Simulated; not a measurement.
# S8P2Ag6, PBE: a self-consistent calculation at fixed positions

Program: an electronic-structure code (development build), plane waves with its own PAW datasets. The cell is a known structure type with other elements put in, then strained and with its atoms displaced. It was generated, and needn't be a real material.

## Input

Lengths are in Å, energies in eV and positions fractional. Keys for the starting density, mixing and convergence are left out.

```yaml
crystal:
  lattice:
    - [7.624252, 0.034045, 0.194281]
    - [0.029489, 6.186962, -0.080106]
    - [0.161181, -0.076726, 5.863104]
  atoms:
    - { symbol: S, position: [0.497825, 0.357282, 0.139383] }
    - { symbol: S, position: [0.000732, 0.638066, 0.627732] }
    - { symbol: S, position: [0.253431, 0.123003, 0.629613] }
    - { symbol: S, position: [0.246036, 0.867401, 0.131703] }
    - { symbol: S, position: [0.744934, 0.131057, 0.632372] }
    - { symbol: S, position: [0.745437, 0.854435, 0.120956] }
    - { symbol: P, position: [0.499725, 0.670886, 0.987789] }
    - { symbol: P, position: [0.001544, 0.324806, 0.498305] }
    - { symbol: Ag, position: [0.500272, 0.361702, 0.494298] }
    - { symbol: Ag, position: [0.003395, 0.663146, 0.008534] }
    - { symbol: S, position: [0.496923, 0.678605, 0.637732] }
    - { symbol: S, position: [0.992319, 0.316071, 0.153622] }
    - { symbol: Ag, position: [0.258038, 0.184947, 0.990483] }
    - { symbol: Ag, position: [0.248668, 0.83006, 0.496597] }
    - { symbol: Ag, position: [0.747006, 0.167579, 0.990337] }
    - { symbol: Ag, position: [0.760492, 0.835018, 0.489257] }
kpoints:
  mp_grid: { grid: [3, 3, 3], shift: [0.0, 0.0, 0.5] }
magnetization:
  spin_polarized: false
scf:
  occupations: { method: fermi_dirac }
  lower_state_search: "off"
hamiltonian:
  pseudopotentials: { kind: paw }
  xc: pbe
basis:
  ecutwfc: 420
```

## Result

- Free energy: -54260.9619 eV per cell, -3391.3101 eV per atom (its zero depends on the PAW datasets)
- Energy extrapolated to zero smearing: -54260.9243 eV per cell
- Valence electrons: 172
- k-points at the start of the run: 14
- Spin: not polarised

Electrons near each atom are the smooth valence density's integral over a sphere (radii in Å: S 1.32, P 1.39, Ag 1.40). The spheres may overlap, only waves up to 11 Å⁻¹ are summed, and the values aren't ionic charges.

| Atom | Electrons |
|---|---|
| S 1 | 5.92 |
| S 2 | 5.80 |
| S 3 | 6.14 |
| S 4 | 5.81 |
| S 5 | 6.10 |
| S 6 | 5.89 |
| P 7 | 4.85 |
| P 8 | 4.95 |
| Ag 9 | 18.73 |
| Ag 10 | 18.51 |
| S 11 | 5.96 |
| S 12 | 5.81 |
| Ag 13 | 18.80 |
| Ag 14 | 19.04 |
| Ag 15 | 18.89 |
| Ag 16 | 18.91 |

Long-wave Fourier components of the smooth valence density, as the integral over the cell of the density times exp(-iG·r), in electrons:

| h k l | d, Å | Re | Im |
|---|---|---|---|
| 1 0 0 | 7.616 | -0.20 | -0.36 |
| 0 1 0 | 6.185 | 11.5 | 0.95 |
| 0 0 1 | 5.856 | -0.46 | -1.05 |
| 1 1 0 | 4.825 | 2.05 | 22.9 |
| 1 -1 0 | 4.777 | 2.13 | -19.4 |
| 1 0 1 | 4.766 | 23.4 | -1.13 |
| 1 0 -1 | 4.527 | 21.9 | 1.34 |
| 0 1 -1 | 4.309 | -0.58 | -25.6 |
| 0 1 1 | 4.197 | 1.70 | -22.7 |
| 2 0 0 | 3.808 | -24.0 | 1.97 |
| 1 -1 1 | 3.803 | -14.3 | -1.68 |
| 1 1 1 | 3.748 | -14.1 | 2.27 |
| 1 1 -1 | 3.700 | -16.1 | 2.90 |
| 1 -1 -1 | 3.608 | -12.0 | 1.34 |

This state isn't known to be the ground state.
